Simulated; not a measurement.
# Y4Mo2Ge4C2, a composed functional: a self-consistent calculation at fixed positions

Program: an electronic-structure code (development build), plane waves with its own PAW datasets. The cell is a known structure type with other elements put in, then strained and with its atoms displaced. It was generated, and needn't be a real material.

## Input

Lengths are in Å, energies in eV and positions fractional. Keys for the starting density, mixing and convergence are left out.

```yaml
crystal:
  lattice:
    - [7.629783, -0.150492, -0.026063]
    - [-0.150492, 6.953501, 0.066534]
    - [-0.015731, 0.040157, 4.36497]
  atoms:
    - { symbol: "Y", position: [0.179019, 0.677957, 0.501241] }
    - { symbol: "Y", position: [0.327806, 0.182191, 0.488954] }
    - { symbol: "Y", position: [0.821907, 0.323963, 0.496468] }
    - { symbol: "Y", position: [0.678266, 0.820192, 0.491688] }
    - { symbol: Mo, position: [0.991184, 0.00214, 0.992658] }
    - { symbol: Mo, position: [0.495982, 0.497577, 0.003297] }
    - { symbol: Ge, position: [0.624137, 0.124188, 0.001675] }
    - { symbol: Ge, position: [0.868684, 0.63052, 0.991931] }
    - { symbol: Ge, position: [0.377233, 0.876956, 0.996814] }
    - { symbol: Ge, position: [0.126084, 0.363791, 0.007099] }
    - { symbol: C, position: [0.005492, 0.998608, 0.494995] }
    - { symbol: C, position: [0.490472, 0.503638, 0.499298] }
kpoints:
  mp_grid: { grid: [3, 3, 4], shift: [0.0, 0.5, 0.0] }
magnetization:
  spin_polarized: false
scf:
  occupations: { method: fermi_dirac }
  lower_state_search: "off"
hamiltonian:
  pseudopotentials: { kind: paw }
  xc: { exchange: rpbe, correlation: lda }
basis:
  ecutwfc: 420
```

## Result

- Free energy: -43482.5685 eV per cell, -3623.5474 eV per atom (its zero depends on the PAW datasets)
- Energy extrapolated to zero smearing: -43482.5146 eV per cell
- Valence electrons: 136
- k-points at the start of the run: 19
- Spin: not polarised

Electrons near each atom are the smooth valence density's integral over a sphere (radii in Å: Y 1.40, Mo 1.40, Ge 1.40, C 1.06). The spheres may overlap, only waves up to 11 Å⁻¹ are summed, and the values aren't ionic charges.

| Atom | Electrons |
|---|---|
| Y 1 | 8.87 |
| Y 2 | 8.92 |
| Y 3 | 8.87 |
| Y 4 | 8.90 |
| Mo 5 | 12.59 |
| Mo 6 | 12.53 |
| Ge 7 | 13.15 |
| Ge 8 | 13.08 |
| Ge 9 | 13.12 |
| Ge 10 | 13.07 |
| C 11 | 3.68 |
| C 12 | 3.69 |

Long-wave Fourier components of the smooth valence density, as its integral over the cell times exp(-iG·r), in electrons:

| h k l | d, Å | Re | Im |
|---|---|---|---|
| 1 0 0 | 7.625 | -0.98 | 0.55 |
| 0 1 0 | 6.948 | 0.71 | -0.63 |
| 1 -1 0 | 5.245 | 0.70 | 0.88 |
| 1 1 0 | 5.033 | -1.71 | 0.48 |
| 0 0 1 | 4.364 | 31.0 | -0.69 |
| 2 0 0 | 3.812 | 8.06 | 2.03 |
| 1 0 -1 | 3.798 | 0.17 | -0.06 |
| 1 0 1 | 3.777 | -0.78 | 1.64 |
| 0 1 1 | 3.727 | -0.01 | -0.41 |
| 0 1 -1 | 3.665 | 2.54 | -0.95 |
| 0 2 0 | 3.474 | 5.93 | 0.09 |
| 2 -1 0 | 3.402 | 14.1 | 0.71 |
| 1 -1 -1 | 3.385 | -3.61 | 1.06 |
| 1 -1 1 | 3.325 | -1.98 | 0.36 |

This state isn't known to be the ground state.
